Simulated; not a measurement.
# Lu4Ru4, r2SCAN: a self-consistent calculation at fixed positions

Program: an electronic-structure code (development build), plane waves with its own PAW datasets. The cell is a crystal's, with a point defect. It was generated, and needn't be a real material.

## Input

Lengths are in Å, energies in eV and positions fractional. Keys for the starting density, mixing and convergence are left out.

```yaml
crystal:
  lattice:
    - [6.716664, -0.046796, -0.086539]
    - [-0.046796, 6.626987, -0.063867]
    - [-0.043269, -0.031933, 3.312358]
  atoms:
    - { symbol: Lu, position: [0.23649, 0.263178, 0.538705] }
    - { symbol: Ru, position: [0.226327, 0.740286, 0.568913] }
    - { symbol: Ru, position: [0.740376, 0.287795, 0.533578] }
    - { symbol: Ru, position: [0.763176, 0.741529, 0.459231] }
    - { symbol: Ru, position: [0.977716, 0.012766, 0.982193] }
    - { symbol: Lu, position: [0.00182, 0.533031, 0.030359] }
    - { symbol: Lu, position: [0.460277, 0.984702, 0.985469] }
    - { symbol: Lu, position: [0.51256, 0.505817, 0.042586] }
kpoints:
  mp_grid: { grid: [3, 3, 5], shift: [0.5, 0.5, 0.0] }
magnetization:
  spin_polarized: false
scf:
  occupations: { method: fermi_dirac }
  lower_state_search: "off"
hamiltonian:
  pseudopotentials: { kind: paw }
  xc: r2scan
basis:
  ecutwfc: 500
```

## Result

- Free energy: -82536.1895 eV per cell, -10317.0237 eV per atom (its zero depends on the PAW datasets)
- Energy extrapolated to zero smearing: -82536.0359 eV per cell
- Valence electrons: 164
- k-points at the start of the run: 23
- Spin: not polarised

Electrons near each atom are the smooth valence density's integral over a sphere (radii in Å: Lu 1.40, Ru 1.40). The spheres may overlap, only waves up to 11 Å⁻¹ are summed, and the values aren't ionic charges.

| Atom | Electrons |
|---|---|
| Lu 1 | 23.25 |
| Ru 2 | 15.28 |
| Ru 3 | 15.09 |
| Ru 4 | 15.17 |
| Ru 5 | 14.88 |
| Lu 6 | 23.41 |
| Lu 7 | 23.10 |
| Lu 8 | 23.32 |

Long-wave Fourier components of the smooth valence density, as the integral over the cell of the density times exp(-iG·r), in electrons:

| h k l | d, Å | Re | Im |
|---|---|---|---|
| 1 0 0 | 6.714 | -3.43 | -10.4 |
| 0 1 0 | 6.626 | -15.1 | -1.42 |
| 1 -1 0 | 4.750 | 0.47 | -8.63 |
| 1 1 0 | 4.683 | -15.0 | -3.49 |
| 2 0 0 | 3.357 | 13.3 | 2.54 |
| 0 2 0 | 3.313 | 14.7 | -1.58 |
| 0 0 1 | 3.311 | 16.3 | 2.90 |
| 2 -1 0 | 3.012 | -1.53 | 2.24 |
| 1 0 -1 | 3.001 | -18.8 | 3.31 |
| 1 -2 0 | 2.988 | -10.6 | 17.3 |
| 0 1 -1 | 2.985 | -7.13 | 3.21 |
| 2 1 0 | 2.978 | -8.09 | 26.6 |
| 1 2 0 | 2.954 | -12.0 | -4.17 |
| 1 0 1 | 2.939 | -0.49 | 6.15 |

This state isn't known to be the ground state.
